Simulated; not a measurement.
# Ho2N2, a composed functional: a self-consistent calculation at fixed positions

Program: an electronic-structure code (development build), plane waves with its own PAW datasets. The cell is a known structure type with other elements put in, at an estimated volume. It was generated, and needn't be a real material.

## Input

Lengths are in Å, energies in eV and positions fractional. Keys for the starting density, mixing and convergence are left out.

```yaml
crystal:
  lattice:
    - [0.0, 2.396762, 2.396762]
    - [2.396762, 0.0, 2.396762]
    - [4.793524, 4.793524, 0.0]
  atoms:
    - { symbol: Ho, position: [0.0, 0.0, 0.0], spin: 4.0 }
    - { symbol: Ho, position: [0.0, 0.0, 0.5], spin: -4.0 }
    - { symbol: "N", position: [0.5, 0.5, 0.25] }
    - { symbol: "N", position: [0.5, 0.5, 0.75] }
kpoints:
  mp_grid: { grid: [6, 6, 3], shift: [0.0, 0.0, 0.5] }
magnetization:
  spin_polarized: true
scf:
  occupations: { method: cold, width: 0.2157 }
hamiltonian:
  pseudopotentials: { kind: paw }
  xc: { exchange: r2scan, correlation: pbe }
basis:
  ecutwfc: 500
```

## Result

- Free energy: -23438.2282 eV per cell, -5859.5571 eV per atom (its zero depends on the PAW datasets)
- Energy extrapolated to zero smearing: -23438.2282 eV per cell
- Valence electrons: 52
- k-points at the start of the run: 56 (the crystal's symmetry wasn't imposed)
- Spin: collinear
- Total spin moment of the cell: about 0.0 μB

Electrons near each atom are the smooth valence density's integral over a sphere (radii in Å: Ho 1.40, N 1.02). The spheres may overlap, only waves up to 11 Å⁻¹ are summed, and the values aren't ionic charges. The spin moments are the program's own, from other spheres that don't overlap.

| Atom | Electrons | Spin moment, μB |
|---|---|---|
| Ho 1 | 19.01 | 3.95 |
| Ho 2 | 19.01 | -3.95 |
| N 3 | 4.95 | 0.00 |
| N 4 | 4.95 | 0.00 |

Long-wave Fourier components of the smooth valence density, as its integral over the cell times exp(-iG·r), in electrons:

| h k l | d, Å | Re | Im |
|---|---|---|---|
| 0 0 2 | 2.768 | 18.8 | 0.00 |
| 0 1 0 | 2.768 | 18.8 | 0.00 |
| 1 0 0 | 2.768 | 18.8 | 0.00 |
| 1 1 2 | 2.768 | 18.8 | 0.00 |
| 0 1 2 | 2.397 | 28.1 | 0.00 |
| 1 0 2 | 2.397 | 28.1 | 0.00 |
| 1 1 0 | 2.397 | 28.1 | 0.00 |
| 1 2 2 | 1.695 | 17.4 | 0.00 |
| 2 1 2 | 1.695 | 17.4 | 0.00 |
| 0 1 -2 | 1.695 | 17.4 | 0.00 |
| 1 0 -2 | 1.695 | 17.4 | 0.00 |
| 1 1 4 | 1.695 | 17.4 | 0.00 |
| 1 -1 0 | 1.695 | 17.4 | 0.00 |
| 0 1 4 | 1.445 | 9.29 | 0.00 |

This state isn't known to be the ground state. An open f shell has many self-consistent states, and a run often ends in a higher one.
